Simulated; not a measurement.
# B2P2As4Cu2Ho2, PBE: a self-consistent calculation at fixed positions

Program: an electronic-structure code (development build), plane waves with its own PAW datasets. The cell is a stack of two films. It was generated, and needn't be a real material.

## Input

Lengths are in Å, energies in eV and positions fractional. Keys for the starting density, mixing and convergence are left out.

```yaml
crystal:
  lattice:
    - [3.602348, 0.030205, 0.035812]
    - [-0.030205, -3.567611, 0.006997]
    - [0.16629, -0.032492, 16.577075]
  atoms:
    - { symbol: B, position: [0.074052, 0.998662, 0.028008] }
    - { symbol: B, position: [0.557885, 0.464512, 0.140483] }
    - { symbol: P, position: [0.574735, 0.977554, 0.08296] }
    - { symbol: P, position: [0.059409, 0.499058, 0.198882] }
    - { symbol: As, position: [0.218352, 0.765621, 0.334551] }
    - { symbol: As, position: [0.720934, 0.267605, 0.335754] }
    - { symbol: As, position: [0.202311, 0.261976, 0.806933] }
    - { symbol: As, position: [0.725528, 0.762905, 0.574182] }
    - { symbol: Cu, position: [0.221534, 0.75529, 0.687549] }
    - { symbol: Cu, position: [0.720733, 0.294902, 0.695293] }
    - { symbol: Ho, position: [0.21517, 0.257567, 0.500664] }
    - { symbol: Ho, position: [0.696855, 0.765481, 0.878026] }
kpoints:
  mp_grid: { grid: [5, 5, 1], shift: [0.5, 0.0, 0.5] }
magnetization:
  spin_polarized: false
scf:
  occupations: { method: fermi_dirac }
  lower_state_search: "off"
hamiltonian:
  pseudopotentials: { kind: paw }
  xc: pbe
basis:
  ecutwfc: 420
```

## Result

- Free energy: -57132.2828 eV per cell, -4761.0236 eV per atom (its zero depends on the PAW datasets)
- Energy extrapolated to zero smearing: -57131.6085 eV per cell
- Valence electrons: 156
- k-points at the start of the run: 13
- Spin: not polarised

Electrons near each atom are the smooth valence density's integral over a sphere (radii in Å: B 1.15, P 1.39, As 1.40, Cu 1.40, Ho 1.40). The spheres may overlap, only waves up to 11 Å⁻¹ are summed, and the values aren't ionic charges.

| Atom | Electrons |
|---|---|
| B 1 | 2.56 |
| B 2 | 2.96 |
| P 3 | 4.93 |
| P 4 | 4.58 |
| As 5 | 14.23 |
| As 6 | 14.22 |
| As 7 | 14.31 |
| As 8 | 14.28 |
| Cu 9 | 18.58 |
| Cu 10 | 18.59 |
| Ho 11 | 19.06 |
| Ho 12 | 19.02 |

Long-wave Fourier components of the smooth valence density, as its integral over the cell times exp(-iG·r), in electrons:

| h k l | d, Å | Re | Im |
|---|---|---|---|
| 0 0 1 | 16.575 | -31.9 | 34.8 |
| 0 0 2 | 8.287 | -21.8 | 7.56 |
| 0 0 3 | 5.525 | 10.3 | 0.00 |
| 0 0 4 | 4.144 | -12.2 | -10.4 |
| 1 0 0 | 3.601 | 0.14 | -0.07 |
| 0 1 0 | 3.567 | -3.06 | 0.49 |
| 1 0 1 | 3.534 | -9.79 | 10.7 |
| 1 0 -1 | 3.505 | 0.09 | 13.5 |
| 0 1 1 | 3.490 | -1.36 | 10.2 |
| 0 1 -1 | 3.484 | 9.15 | 12.0 |
| 1 0 2 | 3.327 | -0.22 | -0.02 |
| 0 0 5 | 3.315 | -45.4 | 6.88 |
| 0 1 2 | 3.281 | 10.4 | 4.00 |
| 1 0 -2 | 3.279 | -2.03 | -0.15 |

This state isn't known to be the ground state.
